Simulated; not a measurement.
# LaBiF6, PBE: a self-consistent calculation at fixed positions

Program: an electronic-structure code (development build), plane waves with its own PAW datasets. The cell is a known structure type with other elements put in, at an estimated volume. It was generated, and needn't be a real material.

## Input

Lengths are in Å, energies in eV and positions fractional. Keys for the starting density, mixing and convergence are left out.

```yaml
crystal:
  lattice:
    - [5.552715, 0.0, 0.0]
    - [-2.776357, 4.808795, 0.0]
    - [0.0, -3.205859, 4.997904]
  atoms:
    - { symbol: La, position: [0.5, 0.0, 0.5] }
    - { symbol: Bi, position: [0.0, 0.0, 0.0] }
    - { symbol: F, position: [0.399, 0.214, 0.24] }
    - { symbol: F, position: [0.026, 0.425, 0.24] }
    - { symbol: F, position: [0.815, 0.841, 0.24] }
    - { symbol: F, position: [0.601, 0.786, 0.76] }
    - { symbol: F, position: [0.974, 0.575, 0.76] }
    - { symbol: F, position: [0.185, 0.159, 0.76] }
kpoints:
  mp_grid: { grid: [4, 5, 4], shift: [0.5, 0.0, 0.0] }
magnetization:
  spin_polarized: false
scf:
  occupations: { method: fermi_dirac }
  lower_state_search: "off"
hamiltonian:
  pseudopotentials: { kind: paw }
  xc: pbe
basis:
  ecutwfc: 420
```

## Result

- Free energy: -23501.6357 eV per cell, -2937.7045 eV per atom (its zero depends on the PAW datasets)
- Energy extrapolated to zero smearing: -23501.6302 eV per cell
- Valence electrons: 68
- k-points at the start of the run: 40
- Spin: not polarised

Electrons near each atom are the smooth valence density's integral over a sphere (radii in Å: La 1.40, Bi 1.40, F 0.96). The spheres may overlap, only waves up to 11 Å⁻¹ are summed, and the values aren't ionic charges.

| Atom | Electrons |
|---|---|
| La 1 | 7.96 |
| Bi 2 | 13.45 |
| F 3 | 6.75 |
| F 4 | 6.75 |
| F 5 | 6.75 |
| F 6 | 6.75 |
| F 7 | 6.75 |
| F 8 | 6.75 |

Long-wave Fourier components of the smooth valence density, as its integral over the cell times exp(-iG·r), in electrons:

| h k l | d, Å | Re | Im |
|---|---|---|---|
| 0 0 1 | 4.998 | 6.70 | 0.00 |
| 0 1 -1 | 4.579 | 11.7 | 0.00 |
| 1 0 0 | 4.579 | 11.7 | 0.00 |
| 1 -1 0 | 4.579 | 11.7 | 0.00 |
| 1 0 -1 | 4.048 | 14.2 | 0.00 |
| 1 -1 1 | 4.048 | 14.2 | 0.00 |
| 0 1 0 | 4.048 | 14.2 | 0.00 |
| 0 1 -2 | 2.956 | 13.9 | 0.00 |
| 1 0 1 | 2.956 | 13.9 | 0.00 |
| 1 -1 -1 | 2.956 | 13.9 | 0.00 |
| 1 1 -1 | 2.776 | -3.11 | 0.00 |
| 1 -2 1 | 2.776 | -3.11 | 0.00 |
| 2 -1 0 | 2.776 | -3.11 | 0.00 |
| 1 0 -2 | 2.545 | -2.37 | 0.00 |

This state isn't known to be the ground state.
